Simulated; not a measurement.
# N2Mn5, PBE: a self-consistent calculation at fixed positions

Program: an electronic-structure code (development build), plane waves with its own PAW datasets. The system is an isolated atom, molecule or cluster in a periodic box.

## Input

Lengths are in Å, energies in eV and positions fractional. Keys for the starting density, mixing and convergence are left out.

```yaml
crystal:
  lattice:
    - [12.387472, 0.0, 0.0]
    - [0.0, 11.618904, 0.0]
    - [0.0, 0.0, 11.678126]
  atoms:
    - { symbol: "N", position: [0.560043461, 0.501253901, 0.450204337] }
    - { symbol: Mn, position: [0.444717424, 0.546911349, 0.563824503] }
    - { symbol: Mn, position: [0.456412626, 0.441669646, 0.338843216] }
    - { symbol: Mn, position: [0.680560006, 0.451298808, 0.351395711] }
    - { symbol: Mn, position: [0.557970048, 0.659429679, 0.378836473] }
    - { symbol: "N", position: [0.319439994, 0.596484048, 0.661156784] }
    - { symbol: Mn, position: [0.561626703, 0.340570321, 0.529438058] }
kpoints:
  mp_grid: { grid: [1, 1, 1], shift: [0.0, 0.0, 0.0] }
magnetization:
  spin_polarized: false
scf:
  occupations: { method: gaussian, width: 0.0909 }
  lower_state_search: "off"
hamiltonian:
  pseudopotentials: { kind: paw }
  xc: pbe
basis:
  ecutwfc: 420
```

## Result

- Free energy: -20236.9291 eV per cell, -2890.9899 eV per atom (its zero depends on the PAW datasets)
- Energy extrapolated to zero smearing: -20236.8240 eV per cell
- Valence electrons: 85
- k-points at the start of the run: 1
- Spin: not polarised

Electrons near each atom are the smooth valence density's integral over a sphere (radii in Å: N 1.02, Mn 1.40). The spheres may overlap, only waves up to 11 Å⁻¹ are summed, and the values aren't ionic charges.

| Atom | Electrons |
|---|---|
| N 1 | 4.86 |
| Mn 2 | 14.25 |
| Mn 3 | 14.16 |
| Mn 4 | 14.12 |
| Mn 5 | 14.06 |
| N 6 | 4.30 |
| Mn 7 | 14.01 |

Long-wave Fourier components of the smooth valence density, as its integral over the cell times exp(-iG·r), in electrons:

| h k l | d, Å | Re | Im |
|---|---|---|---|
| 1 0 0 | 12.387 | -67.7 | 12.0 |
| 0 0 1 | 11.678 | -61.8 | -22.7 |
| 0 1 0 | 11.619 | -66.1 | -2.29 |
| 1 0 1 | 8.497 | 66.7 | 8.27 |
| 1 0 -1 | 8.497 | 34.9 | -26.9 |
| 1 1 0 | 8.475 | 58.4 | -6.22 |
| 1 -1 0 | 8.475 | 45.0 | -9.27 |
| 0 1 1 | 8.237 | 45.8 | 21.5 |
| 0 1 -1 | 8.237 | 48.7 | -15.5 |
| 1 1 1 | 6.859 | -58.2 | -6.01 |
| 1 1 -1 | 6.859 | -28.9 | 12.7 |
| 1 -1 1 | 6.859 | -44.7 | -10.2 |
| 1 -1 -1 | 6.859 | -20.9 | 25.8 |
| 2 0 0 | 6.194 | 33.3 | -12.8 |

This state isn't known to be the ground state.
